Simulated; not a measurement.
# TlIO3, PBE: a self-consistent calculation at fixed positions

Program: an electronic-structure code (development build), plane waves with its own PAW datasets. The cell is a known structure type with other elements put in, at an estimated volume. It was generated, and needn't be a real material.

## Input

Lengths are in Å, energies in eV and positions fractional. Keys for the starting density, mixing and convergence are left out.

```yaml
crystal:
  lattice:
    - [3.111741, 1.796566, 2.539924]
    - [-3.111741, 1.796566, 2.539924]
    - [0.0, -3.593132, 2.539924]
  atoms:
    - { symbol: Tl, position: [0.3119, 0.3119, 0.3119] }
    - { symbol: I, position: [0.8033, 0.8033, 0.8033] }
    - { symbol: O, position: [0.8117, 0.3986, 0.8117] }
    - { symbol: O, position: [0.8117, 0.8117, 0.3986] }
    - { symbol: O, position: [0.3986, 0.8117, 0.8117] }
kpoints:
  mp_grid: { grid: [4, 4, 4], shift: [0.5, 0.5, 0.5] }
magnetization:
  spin_polarized: false
scf:
  occupations: { method: fermi_dirac }
  lower_state_search: "off"
hamiltonian:
  pseudopotentials: { kind: paw }
  xc: pbe
basis:
  ecutwfc: 420
```

## Result

- Free energy: -20653.9963 eV per cell, -4130.7993 eV per atom (its zero depends on the PAW datasets)
- Energy extrapolated to zero smearing: -20653.9963 eV per cell
- Valence electrons: 48
- k-points at the start of the run: 10
- Spin: not polarised

Electrons near each atom are the smooth valence density's integral over a sphere (radii in Å: Tl 1.40, I 1.40, O 0.95). The spheres may overlap, only waves up to 11 Å⁻¹ are summed, and the values aren't ionic charges.

| Atom | Electrons |
|---|---|
| Tl 1 | 11.11 |
| I 2 | 16.29 |
| O 3 | 5.77 |
| O 4 | 5.77 |
| O 5 | 5.77 |

Long-wave Fourier components of the smooth valence density, as its integral over the cell times exp(-iG·r), in electrons:

| h k l | d, Å | Re | Im |
|---|---|---|---|
| 0 0 1 | 4.400 | 0.35 | 9.90 |
| 0 1 0 | 4.400 | 0.35 | 9.90 |
| 1 0 0 | 4.400 | 0.35 | 9.90 |
| 0 1 -1 | 3.112 | 14.1 | 0.00 |
| 1 0 -1 | 3.112 | 14.1 | 0.00 |
| 1 -1 0 | 3.112 | 14.1 | 0.00 |
| 0 1 1 | 3.111 | -14.0 | 5.61 |
| 1 0 1 | 3.111 | -14.0 | 5.61 |
| 1 1 0 | 3.111 | -14.0 | 5.61 |
| 1 -1 1 | 2.541 | -5.07 | -5.80 |
| 1 -1 -1 | 2.541 | -5.07 | 5.80 |
| 1 1 -1 | 2.541 | -5.07 | -5.80 |
| 1 1 1 | 2.540 | 9.83 | -3.94 |
| 0 0 2 | 2.200 | -12.7 | 16.0 |

This state isn't known to be the ground state.
